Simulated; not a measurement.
# Se, a composed functional: a self-consistent calculation at fixed positions

Program: an electronic-structure code (development build), plane waves with its own PAW datasets. The system is an isolated atom, molecule or cluster in a periodic box.

## Input

Lengths are in Å, energies in eV and positions fractional. Keys for the starting density, mixing and convergence are left out.

```yaml
crystal:
  lattice:
    - [10.11014, 0.0, 0.0]
    - [0.0, 9.602107, 0.0]
    - [0.0, 0.0, 10.451258]
  atoms:
    - { symbol: Se, position: [0.523999, 0.870537, 0.332798] }
kpoints:
  mp_grid: { grid: [1, 1, 1], shift: [0.0, 0.0, 0.0] }
magnetization:
  spin_polarized: false
scf:
  occupations: { method: fermi_dirac }
  lower_state_search: "off"
hamiltonian:
  pseudopotentials: { kind: paw }
  xc: { exchange: { rpbe: 0.46, pbe: 0.54 }, correlation: lda }
basis:
  ecutwfc: 420
```

## Result

- Free energy: -5507.8485 eV per cell, -5507.8485 eV per atom (its zero depends on the PAW datasets)
- Energy extrapolated to zero smearing: -5507.6576 eV per cell
- Valence electrons: 16
- k-points at the start of the run: 1
- Spin: not polarised

Electrons near each atom are the smooth valence density's integral over a sphere (radii in Å: Se 1.40). The spheres may overlap, only waves up to 11 Å⁻¹ are summed, and the values aren't ionic charges.

| Atom | Electrons |
|---|---|
| Se 1 | 14.45 |

Long-wave Fourier components of the smooth valence density, as its integral over the cell times exp(-iG·r), in electrons:

| h k l | d, Å | Re | Im |
|---|---|---|---|
| 0 0 1 | 10.451 | -7.63 | -13.3 |
| 1 0 0 | 10.110 | -15.1 | 2.30 |
| 0 1 0 | 9.602 | 10.5 | 11.1 |
| 1 0 1 | 7.267 | 9.17 | 11.5 |
| 1 0 -1 | 7.267 | 5.32 | -13.7 |
| 0 1 1 | 7.071 | 4.24 | -14.0 |
| 0 1 -1 | 7.071 | -14.3 | 3.45 |
| 1 1 0 | 6.962 | -11.5 | -9.01 |
| 1 -1 0 | 6.962 | -8.34 | 12.0 |
| 1 1 1 | 5.794 | -2.00 | 14.0 |
| 1 1 -1 | 5.794 | 13.1 | -5.34 |
| 1 -1 1 | 5.794 | 14.1 | 1.22 |
| 1 -1 -1 | 5.794 | -6.06 | -12.7 |
| 0 0 2 | 5.226 | -6.95 | 11.9 |

This state isn't known to be the ground state.
